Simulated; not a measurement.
# Li3SiGa2Mn3, a composed functional: a self-consistent calculation at fixed positions

Program: an electronic-structure code (development build), plane waves with its own PAW datasets. The cell is a known structure type with other elements put in, at an estimated volume. It was generated, and needn't be a real material.

## Input

Lengths are in Å, energies in eV and positions fractional. Keys for the starting density, mixing and convergence are left out.

```yaml
crystal:
  lattice:
    - [3.165181, 5.482252, 0.0]
    - [-3.165181, 5.482252, 0.0]
    - [0.0, 0.0, 3.863206]
  atoms:
    - { symbol: Li, position: [0.566, 0.434, 0.5] }
    - { symbol: Li, position: [0.434, 0.0, 0.5] }
    - { symbol: Li, position: [0.0, 0.566, 0.5] }
    - { symbol: Si, position: [0.0, 0.0, 0.5] }
    - { symbol: Ga, position: [0.3333, 0.3334, 0.0] }
    - { symbol: Ga, position: [0.6667, 0.6666, 0.0] }
    - { symbol: Mn, position: [0.249, 0.751, 0.0] }
    - { symbol: Mn, position: [0.751, 0.0, 0.0] }
    - { symbol: Mn, position: [0.0, 0.249, 0.0] }
kpoints:
  mp_grid: { grid: [4, 4, 5], shift: [0.0, 0.0, 0.5] }
magnetization:
  spin_polarized: false
scf:
  occupations: { method: fermi_dirac }
  lower_state_search: "off"
hamiltonian:
  pseudopotentials: { kind: paw }
  xc:
    exchange: { pbe: { weight: 1.0, kappa: 0.517, mu: 0.217 } }
    correlation: lda
basis:
  ecutwfc: 420
```

## Result

- Free energy: -20646.3274 eV per cell, -2294.0364 eV per atom (its zero depends on the PAW datasets)
- Energy extrapolated to zero smearing: -20646.0372 eV per cell
- Valence electrons: 84
- k-points at the start of the run: 21
- Spin: not polarised

Electrons near each atom are the smooth valence density's integral over a sphere (radii in Å: Li 1.40, Si 1.40, Ga 1.40, Mn 1.40). The spheres may overlap, only waves up to 11 Å⁻¹ are summed, and the values aren't ionic charges.

| Atom | Electrons |
|---|---|
| Li 1 | 2.85 |
| Li 2 | 2.85 |
| Li 3 | 2.85 |
| Si 4 | 3.52 |
| Ga 5 | 12.29 |
| Ga 6 | 12.29 |
| Mn 7 | 14.53 |
| Mn 8 | 14.53 |
| Mn 9 | 14.53 |

Long-wave Fourier components of the smooth valence density, as its integral over the cell times exp(-iG·r), in electrons:

| h k l | d, Å | Re | Im |
|---|---|---|---|
| 0 1 0 | 5.482 | 2.71 | 0.00 |
| 1 1 0 | 5.482 | 2.73 | 0.00 |
| 1 0 0 | 5.482 | 2.73 | 0.00 |
| 0 0 1 | 3.863 | 48.0 | 0.00 |
| 1 2 0 | 3.165 | 7.13 | 18.5 |
| 1 -1 0 | 3.165 | 7.13 | 18.5 |
| 2 1 0 | 3.165 | 7.13 | -18.5 |
| 0 1 1 | 3.158 | 1.83 | 0.00 |
| 0 1 -1 | 3.158 | 1.83 | 0.00 |
| 1 0 1 | 3.158 | 1.84 | 0.00 |
| 1 0 -1 | 3.158 | 1.84 | 0.00 |
| 1 1 1 | 3.158 | 1.84 | 0.00 |
| 1 1 -1 | 3.158 | 1.84 | 0.00 |
| 0 2 0 | 2.741 | -13.4 | 0.00 |

This state isn't known to be the ground state.
